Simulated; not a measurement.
# MnO3Y, PBE: a self-consistent calculation at fixed positions

Program: an electronic-structure code (development build), plane waves with its own PAW datasets. The cell is a known structure type with other elements put in, at an estimated volume. It was generated, and needn't be a real material.

## Input

Lengths are in Å, energies in eV and positions fractional. Keys for the starting density, mixing and convergence are left out.

```yaml
crystal:
  lattice:
    - [3.96112687, 0.0, 0.0]
    - [0.0, 3.96112687, 0.0]
    - [0.0, 0.0, 3.96112687]
  atoms:
    - { symbol: Mn, position: [0.0, 0.0, 0.0], spin: 4.0 }
    - { symbol: O, position: [0.5, 0.0, 0.0] }
    - { symbol: O, position: [0.0, 0.5, 0.0] }
    - { symbol: O, position: [0.0, 0.0, 0.5] }
    - { symbol: "Y", position: [0.5, 0.5, 0.5] }
kpoints:
  mp_grid: { grid: [5, 5, 5], shift: [0.0, 0.0, 0.0] }
magnetization:
  spin_polarized: true
scf:
  occupations: { method: gaussian, width: 0.0129 }
hamiltonian:
  pseudopotentials: { kind: paw }
  xc: pbe
basis:
  ecutwfc: 420
```

## Result

- Free energy: -9453.9723 eV per cell, -1890.7945 eV per atom (its zero depends on the PAW datasets)
- Energy extrapolated to zero smearing: -9453.9722 eV per cell
- Valence electrons: 44
- k-points at the start of the run: 10
- Spin: collinear
- Total spin moment of the cell: about 3.9 μB

Electrons near each atom are the smooth valence density's integral over a sphere (radii in Å: Mn 1.40, O 0.95, Y 1.40). The spheres may overlap, only waves up to 11 Å⁻¹ are summed, and the values aren't ionic charges. The spin moments are the program's own, from other spheres that don't overlap.

| Atom | Electrons | Spin moment, μB |
|---|---|---|
| Mn 1 | 15.20 | 3.22 |
| O 2 | 5.66 | 0.06 |
| O 3 | 5.66 | 0.06 |
| O 4 | 5.66 | 0.06 |
| Y 5 | 8.50 | 0.02 |

Long-wave Fourier components of the smooth valence density, as the integral over the cell of the density times exp(-iG·r), in electrons:

| h k l | d, Å | Re | Im |
|---|---|---|---|
| 0 0 1 | 3.961 | 10.3 | 0.00 |
| 0 1 0 | 3.961 | 10.3 | 0.00 |
| 1 0 0 | 3.961 | 10.3 | 0.00 |
| 0 1 1 | 2.801 | 10.3 | 0.00 |
| 0 1 -1 | 2.801 | 10.3 | 0.00 |
| 1 0 1 | 2.801 | 10.3 | 0.00 |
| 1 0 -1 | 2.801 | 10.3 | 0.00 |
| 1 1 0 | 2.801 | 10.3 | 0.00 |
| 1 -1 0 | 2.801 | 10.3 | 0.00 |
| 1 1 1 | 2.287 | -5.83 | 0.00 |
| 1 1 -1 | 2.287 | -5.83 | 0.00 |
| 1 -1 1 | 2.287 | -5.83 | 0.00 |
| 1 -1 -1 | 2.287 | -5.83 | 0.00 |
| 0 0 2 | 1.981 | 19.1 | 0.00 |

This state isn't known to be the ground state.
